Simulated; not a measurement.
# Ag4Tb2, r2SCAN: a self-consistent calculation at fixed positions

Program: an electronic-structure code (development build), plane waves with its own PAW datasets. The cell is a known structure type with other elements put in, at an estimated volume. It was generated, and needn't be a real material.

## Input

Lengths are in Å, energies in eV and positions fractional. Keys for the starting density, mixing and convergence are left out.

```yaml
crystal:
  lattice:
    - [-2.39108343, 3.68772532, 4.18631513]
    - [4.78216685, 0.0, 0.0]
    - [2.39108343, 3.68772532, -4.18631513]
  atoms:
    - { symbol: Ag, position: [0.23, 0.17, 0.89] }
    - { symbol: Ag, position: [0.61, 0.17, 0.27] }
    - { symbol: Ag, position: [0.77, 0.83, 0.11] }
    - { symbol: Ag, position: [0.39, 0.83, 0.73] }
    - { symbol: Tb, position: [0.89, 0.64, 0.61] }
    - { symbol: Tb, position: [0.11, 0.36, 0.39] }
kpoints:
  mp_grid: { grid: [3, 4, 3], shift: [0.5, 0.5, 0.5] }
magnetization:
  spin_polarized: false
scf:
  occupations: { method: gaussian, width: 0.2695 }
  lower_state_search: standard
hamiltonian:
  pseudopotentials: { kind: paw }
  xc: r2scan
basis:
  ecutwfc: 500
```

## Result

- Free energy: -50317.6009 eV per cell, -8386.2668 eV per atom (its zero depends on the PAW datasets)
- Energy extrapolated to zero smearing: -50317.4031 eV per cell
- Valence electrons: 114
- k-points at the start of the run: 18 (the crystal's symmetry wasn't imposed)
- Spin: not polarised

Electrons near each atom are the smooth valence density's integral over a sphere (radii in Å: Ag 1.40, Tb 1.40). The spheres may overlap, only waves up to 11 Å⁻¹ are summed, and the values aren't ionic charges.

| Atom | Electrons |
|---|---|
| Ag 1 | 18.13 |
| Ag 2 | 18.13 |
| Ag 3 | 18.13 |
| Ag 4 | 18.13 |
| Tb 5 | 16.87 |
| Tb 6 | 16.87 |

Long-wave Fourier components of the smooth valence density, as the integral over the cell of the density times exp(-iG·r), in electrons:

| h k l | d, Å | Re | Im |
|---|---|---|---|
| 0 0 1 | 5.534 | -3.03 | 0.00 |
| 1 0 0 | 5.534 | 3.03 | 0.00 |
| 1 0 -1 | 4.186 | -38.2 | 0.00 |
| 1 -1 -1 | 4.153 | 11.4 | 0.00 |
| 0 1 0 | 4.153 | 11.3 | 0.00 |
| 1 0 1 | 3.688 | 15.5 | 0.00 |
| 1 -1 -2 | 2.897 | 37.3 | 0.01 |
| 2 -1 -1 | 2.897 | -37.3 | 0.01 |
| 0 1 -1 | 2.897 | 37.3 | -0.01 |
| 1 1 0 | 2.897 | -37.3 | -0.01 |
| 0 0 2 | 2.767 | -14.5 | 0.00 |
| 2 0 0 | 2.767 | -14.5 | 0.00 |
| 0 1 2 | 2.757 | 30.5 | -0.01 |
| 2 -1 0 | 2.757 | 30.5 | -0.01 |

This state isn't known to be the ground state. Spin polarisation was switched off, and a magnetic state may lie much lower.
